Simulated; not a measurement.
# Mn2Cr4S8, a composed functional: a self-consistent calculation at fixed positions

Program: an electronic-structure code (development build), plane waves with its own PAW datasets. The cell is strained, with displaced atoms. It was generated, and needn't be a real material.

## Input

Lengths are in Å, energies in eV and positions fractional. Keys for the starting density, mixing and convergence are left out.

```yaml
crystal:
  lattice:
    - [0.025992, 4.936414, 4.971282]
    - [4.987441, 0.017961, 4.979312]
    - [4.992031, 4.949034, 0.013371]
  atoms:
    - { symbol: Mn, position: [0.003843, 0.992096, 0.98647] }
    - { symbol: Mn, position: [0.256365, 0.243216, 0.245406] }
    - { symbol: Cr, position: [0.615224, 0.627807, 0.63022] }
    - { symbol: Cr, position: [0.096922, 0.618336, 0.645109] }
    - { symbol: Cr, position: [0.628418, 0.624896, 0.121459] }
    - { symbol: Cr, position: [0.634743, 0.119286, 0.622484] }
    - { symbol: S, position: [0.396981, 0.368189, 0.386015] }
    - { symbol: S, position: [0.405243, 0.85854, 0.859354] }
    - { symbol: S, position: [0.39906, 0.395947, 0.824189] }
    - { symbol: S, position: [0.860138, 0.417497, 0.878665] }
    - { symbol: S, position: [0.83553, 0.375529, 0.390007] }
    - { symbol: S, position: [0.880587, 0.859333, 0.850266] }
    - { symbol: S, position: [0.387886, 0.830296, 0.394353] }
    - { symbol: S, position: [0.872552, 0.859371, 0.409471] }
kpoints:
  mp_grid: { grid: [3, 3, 3], shift: [0.5, 0.0, 0.0] }
magnetization:
  spin_polarized: false
scf:
  occupations: { method: fermi_dirac }
  lower_state_search: "off"
hamiltonian:
  pseudopotentials: { kind: paw }
  xc:
    exchange: { pbe: { weight: 1.0, kappa: 0.892, mu: 0.1941 } }
    correlation: pbe
basis:
  ecutwfc: 420
```

## Result

- Free energy: -28444.7878 eV per cell, -2031.7706 eV per atom (its zero depends on the PAW datasets)
- Energy extrapolated to zero smearing: -28444.3050 eV per cell
- Valence electrons: 134
- k-points at the start of the run: 14
- Spin: not polarised

Electrons near each atom are the smooth valence density's integral over a sphere (radii in Å: Mn 1.40, Cr 1.40, S 1.32). The spheres may overlap, only waves up to 11 Å⁻¹ are summed, and the values aren't ionic charges.

| Atom | Electrons |
|---|---|
| Mn 1 | 14.44 |
| Mn 2 | 14.35 |
| Cr 3 | 13.69 |
| Cr 4 | 13.78 |
| Cr 5 | 13.61 |
| Cr 6 | 13.67 |
| S 7 | 5.40 |
| S 8 | 5.48 |
| S 9 | 5.49 |
| S 10 | 5.56 |
| S 11 | 5.46 |
| S 12 | 5.57 |
| S 13 | 5.44 |
| S 14 | 5.46 |

Long-wave Fourier components of the smooth valence density, as the integral over the cell of the density times exp(-iG·r), in electrons:

| h k l | d, Å | Re | Im |
|---|---|---|---|
| 1 1 1 | 5.749 | -7.03 | -6.36 |
| 0 0 1 | 5.728 | -5.88 | 9.98 |
| 0 1 0 | 5.721 | -6.60 | 7.96 |
| 1 0 0 | 5.709 | -5.93 | 8.53 |
| 0 1 1 | 4.977 | -4.30 | 0.96 |
| 1 1 0 | 4.969 | -0.29 | 0.09 |
| 1 0 1 | 4.934 | 0.28 | 0.91 |
| 1 2 1 | 3.524 | 22.9 | 4.08 |
| 1 1 2 | 3.515 | 22.9 | 1.67 |
| 1 0 -1 | 3.509 | 23.5 | -4.25 |
| 2 1 1 | 3.503 | 23.3 | -4.94 |
| 0 1 -1 | 3.499 | 23.1 | 2.11 |
| 1 -1 0 | 3.493 | 23.0 | -2.84 |
| 1 2 2 | 3.007 | 23.6 | -19.4 |

This state isn't known to be the ground state. Spin polarisation was switched off, and a magnetic state may lie much lower.
